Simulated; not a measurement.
# Si2Mo2PrC, PBE: a self-consistent calculation at fixed positions

Program: an electronic-structure code (development build), plane waves with its own PAW datasets. The cell is disordered. It was generated, and needn't be a real material.

## Input

Lengths are in Å, energies in eV and positions fractional. Keys for the starting density, mixing and convergence are left out.

```yaml
crystal:
  lattice:
    - [5.260004, -0.086763, 0.548292]
    - [0.142976, 4.463506, -0.188157]
    - [0.627226, -0.582114, 4.501147]
  atoms:
    - { symbol: Si, position: [0.209146, 0.127389, 0.263469] }
    - { symbol: Si, position: [0.969838, 0.764188, 0.483524] }
    - { symbol: Mo, position: [0.397994, 0.600776, 0.112033] }
    - { symbol: Mo, position: [0.485914, 0.003141, 0.705842] }
    - { symbol: Pr, position: [0.94976, 0.333007, 0.866205] }
    - { symbol: C, position: [0.620316, 0.028767, 0.197743] }
kpoints:
  mp_grid: { grid: [4, 4, 4], shift: [0.0, 0.0, 0.5] }
magnetization:
  spin_polarized: false
scf:
  occupations: { method: fermi_dirac }
  lower_state_search: "off"
hamiltonian:
  pseudopotentials: { kind: paw }
  xc: pbe
basis:
  ecutwfc: 420
```

## Result

- Free energy: -18365.4263 eV per cell, -3060.9044 eV per atom (its zero depends on the PAW datasets)
- Energy extrapolated to zero smearing: -18365.2205 eV per cell
- Valence electrons: 53
- k-points at the start of the run: 32
- Spin: not polarised

Electrons near each atom are the smooth valence density's integral over a sphere (radii in Å: Si 1.40, Mo 1.40, Pr 1.40, C 1.06). The spheres may overlap, only waves up to 11 Å⁻¹ are summed, and the values aren't ionic charges.

| Atom | Electrons |
|---|---|
| Si 1 | 3.97 |
| Si 2 | 3.54 |
| Mo 3 | 12.81 |
| Mo 4 | 12.59 |
| Pr 5 | 10.70 |
| C 6 | 3.56 |

Long-wave Fourier components of the smooth valence density, as its integral over the cell times exp(-iG·r), in electrons:

| h k l | d, Å | Re | Im |
|---|---|---|---|
| 1 0 0 | 5.127 | -10.4 | -4.58 |
| 0 1 0 | 4.403 | 2.59 | -1.40 |
| 0 0 1 | 4.382 | 9.33 | 4.27 |
| 1 0 1 | 3.827 | -5.47 | 0.28 |
| 1 1 0 | 3.431 | -3.67 | -4.65 |
| 0 1 -1 | 3.412 | -15.7 | -8.29 |
| 1 -1 0 | 3.257 | -11.1 | 10.8 |
| 1 -1 1 | 3.061 | 3.29 | -1.07 |
| 1 0 -1 | 2.989 | 2.40 | -3.57 |
| 0 1 1 | 2.870 | -2.25 | 5.59 |
| 1 1 1 | 2.742 | 11.2 | -13.5 |
| 1 1 -1 | 2.662 | 1.12 | 7.08 |
| 2 0 0 | 2.564 | 11.5 | 7.68 |
| 2 0 1 | 2.495 | 0.33 | 12.7 |

This state isn't known to be the ground state.
